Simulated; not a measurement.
# Sc2Si2O7, r2SCAN: a self-consistent calculation at fixed positions

Program: an electronic-structure code (development build), plane waves with its own PAW datasets. The cell is strained, with displaced atoms. It was generated, and needn't be a real material.

## Input

Lengths are in Å, energies in eV and positions fractional. Keys for the starting density, mixing and convergence are left out.

```yaml
crystal:
  lattice:
    - [3.161907, 4.195655, -0.013901]
    - [3.222581, -4.242044, 0.025016]
    - [1.040111, 0.013323, -4.39058]
  atoms:
    - { symbol: Sc, position: [0.302794, 0.710593, 0.503849] }
    - { symbol: Sc, position: [0.693388, 0.303214, 0.490404] }
    - { symbol: Si, position: [0.219336, 0.210477, 0.079819] }
    - { symbol: Si, position: [0.773753, 0.776165, 0.936457] }
    - { symbol: O, position: [0.985798, 0.988271, 0.9954] }
    - { symbol: O, position: [0.3976, 0.408343, 0.746686] }
    - { symbol: O, position: [0.590301, 0.599635, 0.211671] }
    - { symbol: O, position: [0.404564, 0.109343, 0.263247] }
    - { symbol: O, position: [0.903237, 0.593871, 0.727035] }
    - { symbol: O, position: [0.597397, 0.897491, 0.729824] }
    - { symbol: O, position: [0.109204, 0.397895, 0.25248] }
kpoints:
  mp_grid: { grid: [4, 4, 4], shift: [0.0, 0.0, 0.5] }
magnetization:
  spin_polarized: false
scf:
  occupations: { method: gaussian, width: 0.0632 }
  lower_state_search: "off"
hamiltonian:
  pseudopotentials: { kind: paw }
  xc: r2scan
basis:
  ecutwfc: 500
```

## Result

- Free energy: -9556.2707 eV per cell, -868.7519 eV per atom (its zero depends on the PAW datasets)
- Energy extrapolated to zero smearing: -9556.2707 eV per cell
- Valence electrons: 72
- k-points at the start of the run: 32
- Spin: not polarised

Electrons near each atom are the smooth valence density's integral over a sphere (radii in Å: Sc 1.40, Si 1.40, O 0.95). The spheres may overlap, only waves up to 11 Å⁻¹ are summed, and the values aren't ionic charges.

| Atom | Electrons |
|---|---|
| Sc 1 | 9.95 |
| Sc 2 | 9.90 |
| Si 3 | 8.20 |
| Si 4 | 9.10 |
| O 5 | 6.20 |
| O 6 | 5.92 |
| O 7 | 6.06 |
| O 8 | 6.01 |
| O 9 | 5.91 |
| O 10 | 5.94 |
| O 11 | 5.97 |

Long-wave Fourier components of the smooth valence density, as its integral over the cell times exp(-iG·r), in electrons:

| h k l | d, Å | Re | Im |
|---|---|---|---|
| 0 1 0 | 5.043 | -8.07 | 0.47 |
| 1 0 0 | 4.965 | -8.89 | -0.17 |
| 0 0 1 | 4.392 | -7.98 | -0.22 |
| 1 -1 0 | 4.218 | 0.73 | 0.21 |
| 0 1 1 | 3.654 | 0.39 | 0.51 |
| 1 0 1 | 3.649 | 2.79 | 1.38 |
| 1 1 0 | 3.107 | -0.03 | 0.66 |
| 1 -1 1 | 3.057 | 17.6 | 0.65 |
| 0 1 -1 | 3.051 | 14.8 | 0.58 |
| 1 -1 -1 | 3.028 | 18.4 | 1.41 |
| 1 0 -1 | 3.020 | 14.3 | 0.25 |
| 1 1 1 | 2.865 | -14.6 | -0.04 |
| 1 -2 0 | 2.578 | 6.77 | 0.29 |
| 2 -1 0 | 2.547 | 6.77 | 0.15 |

This state isn't known to be the ground state.
